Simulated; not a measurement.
# Zn8Ce4, PBE: a self-consistent calculation at fixed positions

Program: an electronic-structure code (development build), plane waves with its own PAW datasets. The cell matches entry 1524249 of the Crystallography Open Database, at 0.984 times its volume per atom.

## Input

Lengths are in Å, energies in eV and positions fractional. Keys for the starting density, mixing and convergence are left out.

```yaml
crystal:
  lattice:
    - [0.0, 0.0, 7.46909448]
    - [-4.61373226, 7.51086571, 0.0]
    - [2.30686613, 3.75543286, -3.73454724]
  atoms:
    - { symbol: Zn, position: [0.189, 0.029, 0.058] }
    - { symbol: Zn, position: [0.689, 0.529, 0.058] }
    - { symbol: Zn, position: [0.381, 0.221, 0.442] }
    - { symbol: Zn, position: [0.881, 0.721, 0.442] }
    - { symbol: Zn, position: [0.311, 0.471, 0.942] }
    - { symbol: Zn, position: [0.811, 0.971, 0.942] }
    - { symbol: Zn, position: [0.119, 0.279, 0.558] }
    - { symbol: Zn, position: [0.619, 0.779, 0.558] }
    - { symbol: Ce, position: [0.161, 0.625, 0.25], spin: 1.0 }
    - { symbol: Ce, position: [0.661, 0.125, 0.25], spin: 1.0 }
    - { symbol: Ce, position: [0.339, 0.875, 0.75], spin: 1.0 }
    - { symbol: Ce, position: [0.839, 0.375, 0.75], spin: 1.0 }
kpoints:
  mp_grid: { grid: [4, 3, 5], shift: [0.5, 0.5, 0.0] }
magnetization:
  spin_polarized: true
scf:
  occupations: { method: gaussian, width: 0.074 }
hamiltonian:
  pseudopotentials: { kind: paw }
  xc: pbe
basis:
  ecutwfc: 420
```

## Result

- Free energy: -52858.0006 eV per cell, -4404.8334 eV per atom (its zero depends on the PAW datasets)
- Energy extrapolated to zero smearing: -52857.9608 eV per cell
- Valence electrons: 144
- k-points at the start of the run: 30
- Spin: collinear
- Total spin moment of the cell: about 2.7 μB

Electrons near each atom are the smooth valence density's integral over a sphere (radii in Å: Zn 1.40, Ce 1.40). The spheres may overlap, only waves up to 11 Å⁻¹ are summed, and the values aren't ionic charges. The spin moments are the program's own, from other spheres that don't overlap.

| Atom | Electrons | Spin moment, μB |
|---|---|---|
| Zn 1 | 11.30 | 0.00 |
| Zn 2 | 11.30 | 0.00 |
| Zn 3 | 11.30 | 0.00 |
| Zn 4 | 11.30 | 0.00 |
| Zn 5 | 11.30 | 0.00 |
| Zn 6 | 11.30 | 0.00 |
| Zn 7 | 11.30 | 0.00 |
| Zn 8 | 11.30 | 0.00 |
| Ce 9 | 9.31 | 0.60 |
| Ce 10 | 9.31 | 0.60 |
| Ce 11 | 9.31 | 0.60 |
| Ce 12 | 9.31 | 0.60 |

Long-wave Fourier components of the smooth valence density, as its integral over the cell times exp(-iG·r), in electrons:

| h k l | d, Å | Re | Im |
|---|---|---|---|
| 1 1 0 | 5.296 | -17.9 | 0.00 |
| 1 -1 -1 | 5.296 | 17.9 | 0.00 |
| 1 1 -1 | 3.925 | 15.6 | 0.00 |
| 1 -1 0 | 3.925 | 15.6 | 0.00 |
| 0 2 1 | 3.755 | 31.4 | 0.00 |
| 2 0 -1 | 3.735 | -9.50 | 0.00 |
| 1 1 1 | 2.713 | 40.0 | 0.00 |
| 1 -1 -2 | 2.713 | 40.0 | 0.00 |
| 1 3 0 | 2.713 | 40.0 | 0.00 |
| 1 -3 -1 | 2.713 | 40.0 | 0.00 |
| 2 0 0 | 2.708 | -27.0 | 0.00 |
| 2 0 -2 | 2.708 | 27.0 | 0.00 |
| 2 2 -1 | 2.708 | -27.0 | 0.00 |
| 2 -2 -1 | 2.708 | 27.0 | 0.00 |

This state isn't known to be the ground state. An open f shell has many self-consistent states, and a run often ends in a higher one.
